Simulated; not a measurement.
# HgSnCu2S4, r2SCAN +U: a self-consistent calculation at fixed positions

Program: an electronic-structure code (development build), plane waves with its own PAW datasets. The cell is strained, with displaced atoms. It was generated, and needn't be a real material.

## Input

Lengths are in Å, energies in eV and positions fractional. Keys for the starting density, mixing and convergence are left out.

```yaml
crystal:
  lattice:
    - [0.048626, 5.676175, -0.056812]
    - [5.66849, 0.048626, -0.020124]
    - [2.878141, 2.917687, -5.583454]
  atoms:
    - { symbol: Hg, position: [0.993019, 0.988305, 0.005208] }
    - { symbol: Sn, position: [0.513271, 0.507054, 0.997676] }
    - { symbol: Cu, position: [0.245456, 0.741348, 0.502278] }
    - { symbol: Cu, position: [0.760942, 0.257916, 0.490235] }
    - { symbol: S, position: [0.59929, 0.595705, 0.278537] }
    - { symbol: S, position: [0.391593, 0.872423, 0.728765] }
    - { symbol: S, position: [0.121947, 0.119846, 0.270102] }
    - { symbol: S, position: [0.881868, 0.412098, 0.7184] }
kpoints:
  mp_grid: { grid: [4, 4, 3], shift: [0.0, 0.5, 0.5] }
magnetization:
  spin_polarized: false
scf:
  occupations: { method: fermi_dirac }
  lower_state_search: "off"
hamiltonian:
  pseudopotentials: { kind: paw }
  xc: r2scan
  hubbard:
    projectors: all-electron-ortho-atomic
    sites: [{ species: Cu, l: d, u_eff: 3.83 }]
basis:
  ecutwfc: 500
```

## Result

- Free energy: -36754.4921 eV per cell, -4594.3115 eV per atom (its zero depends on the PAW datasets)
- Energy extrapolated to zero smearing: -36754.4916 eV per cell
- Valence electrons: 96
- k-points at the start of the run: 24
- Spin: not polarised

Electrons near each atom are the smooth valence density's integral over a sphere (radii in Å: Hg 1.40, Sn 1.40, Cu 1.40, S 1.32). The spheres may overlap, only waves up to 11 Å⁻¹ are summed, and the values aren't ionic charges.

| Atom | Electrons |
|---|---|
| Hg 1 | 18.54 |
| Sn 2 | 12.25 |
| Cu 3 | 18.63 |
| Cu 4 | 18.55 |
| S 5 | 5.41 |
| S 6 | 5.36 |
| S 7 | 5.35 |
| S 8 | 5.41 |

Eigenvalues of the Hubbard occupation matrices (for one spin):

- Cu 3 3d: 0.98 0.99 0.99 0.99 0.99
- Cu 4 3d: 0.98 0.99 0.99 0.99 0.99

Long-wave Fourier components of the smooth valence density, as its integral over the cell times exp(-iG·r), in electrons:

| h k l | d, Å | Re | Im |
|---|---|---|---|
| 0 0 1 | 5.544 | -9.23 | -1.22 |
| 1 0 1 | 5.093 | 4.62 | 0.78 |
| 0 1 1 | 5.061 | 5.20 | 0.71 |
| 0 1 0 | 5.033 | 2.65 | 2.03 |
| 1 0 0 | 5.011 | 6.69 | 1.31 |
| 1 1 1 | 4.045 | -7.55 | -0.49 |
| 1 -1 0 | 3.976 | -7.53 | -0.49 |
| 1 1 2 | 3.298 | 52.2 | 12.8 |
| 1 -1 1 | 3.245 | 52.1 | -12.6 |
| 1 1 0 | 3.238 | 51.8 | -11.6 |
| 1 -1 -1 | 3.217 | 51.7 | 9.78 |
| 1 0 2 | 3.126 | 4.40 | -0.06 |
| 0 1 2 | 3.106 | 5.72 | 0.16 |
| 0 1 -1 | 3.086 | 8.40 | 1.94 |

This state isn't known to be the ground state.
